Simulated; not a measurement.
# TeNi3O6S, r2SCAN: a self-consistent calculation at fixed positions

Program: an electronic-structure code (development build), plane waves with its own PAW datasets. The cell is a crystal's, with a point defect. It was generated, and needn't be a real material.

## Input

Lengths are in Å, energies in eV and positions fractional. Keys for the starting density, mixing and convergence are left out.

```yaml
crystal:
  lattice:
    - [5.427411, -0.095382, -0.001459]
    - [-2.796309, 4.839158, -0.010043]
    - [-2.742551, 1.63367, 4.814442]
  atoms:
    - { symbol: Te, position: [0.14395, 0.824126, 0.436327] }
    - { symbol: Ni, position: [0.598309, 0.313475, 0.988333] }
    - { symbol: Ni, position: [0.379823, 0.661903, 0.061968] }
    - { symbol: O, position: [0.506189, 0.287555, 0.269071] }
    - { symbol: O, position: [0.726545, 0.97999, 0.240195] }
    - { symbol: O, position: [0.054453, 0.581692, 0.247781] }
    - { symbol: Ni, position: [0.852967, 0.175681, 0.553668] }
    - { symbol: O, position: [0.605617, 0.761627, 0.794051] }
    - { symbol: O, position: [0.239875, 0.05566, 0.727284] }
    - { symbol: O, position: [0.905206, 0.454072, 0.702608] }
    - { symbol: S, position: [0.146731, 0.072924, 0.024752] }
kpoints:
  mp_grid: { grid: [4, 4, 4], shift: [0.0, 0.5, 0.0] }
magnetization:
  spin_polarized: false
scf:
  occupations: { method: fermi_dirac, width: 0.0481 }
  lower_state_search: "off"
hamiltonian:
  pseudopotentials: { kind: paw }
  xc: r2scan
total_charge: 2
basis:
  ecutwfc: 500
```

## Result

- Free energy: -28852.4748 eV per cell, -2622.9523 eV per atom (its zero depends on the PAW datasets)
- Energy extrapolated to zero smearing: -28852.4397 eV per cell
- Valence electrons: 110
- k-points at the start of the run: 32
- Spin: not polarised

Electrons near each atom are the smooth valence density's integral over a sphere (radii in Å: Te 1.40, Ni 1.38, O 0.95, S 1.32). The spheres may overlap, only waves up to 11 Å⁻¹ are summed, and the values aren't ionic charges.

| Atom | Electrons |
|---|---|
| Te 1 | 14.38 |
| Ni 2 | 17.79 |
| Ni 3 | 17.03 |
| O 4 | 5.63 |
| O 5 | 5.49 |
| O 6 | 5.65 |
| Ni 7 | 17.57 |
| O 8 | 5.42 |
| O 9 | 5.47 |
| O 10 | 5.48 |
| S 11 | 5.64 |

Long-wave Fourier components of the smooth valence density, as its integral over the cell times exp(-iG·r), in electrons:

| h k l | d, Å | Re | Im |
|---|---|---|---|
| 0 0 1 | 4.817 | 7.01 | -5.44 |
| 0 1 0 | 4.552 | 1.44 | -5.90 |
| 1 -1 -1 | 4.547 | 11.0 | -7.15 |
| 1 0 0 | 4.424 | -5.38 | 2.87 |
| 1 -1 0 | 3.997 | -18.5 | -0.88 |
| 0 1 1 | 3.984 | -9.18 | 5.88 |
| 1 0 -1 | 3.916 | -26.9 | -10.4 |
| 0 1 -1 | 2.891 | -26.7 | 0.25 |
| 1 -1 -2 | 2.883 | -28.1 | -3.53 |
| 1 0 1 | 2.849 | -40.2 | -0.84 |
| 1 -2 -1 | 2.795 | 33.9 | 0.38 |
| 2 -1 -1 | 2.712 | 34.0 | 4.89 |
| 1 1 0 | 2.711 | 35.2 | 1.63 |
| 1 -1 1 | 2.477 | 5.62 | 0.10 |

This state isn't known to be the ground state.
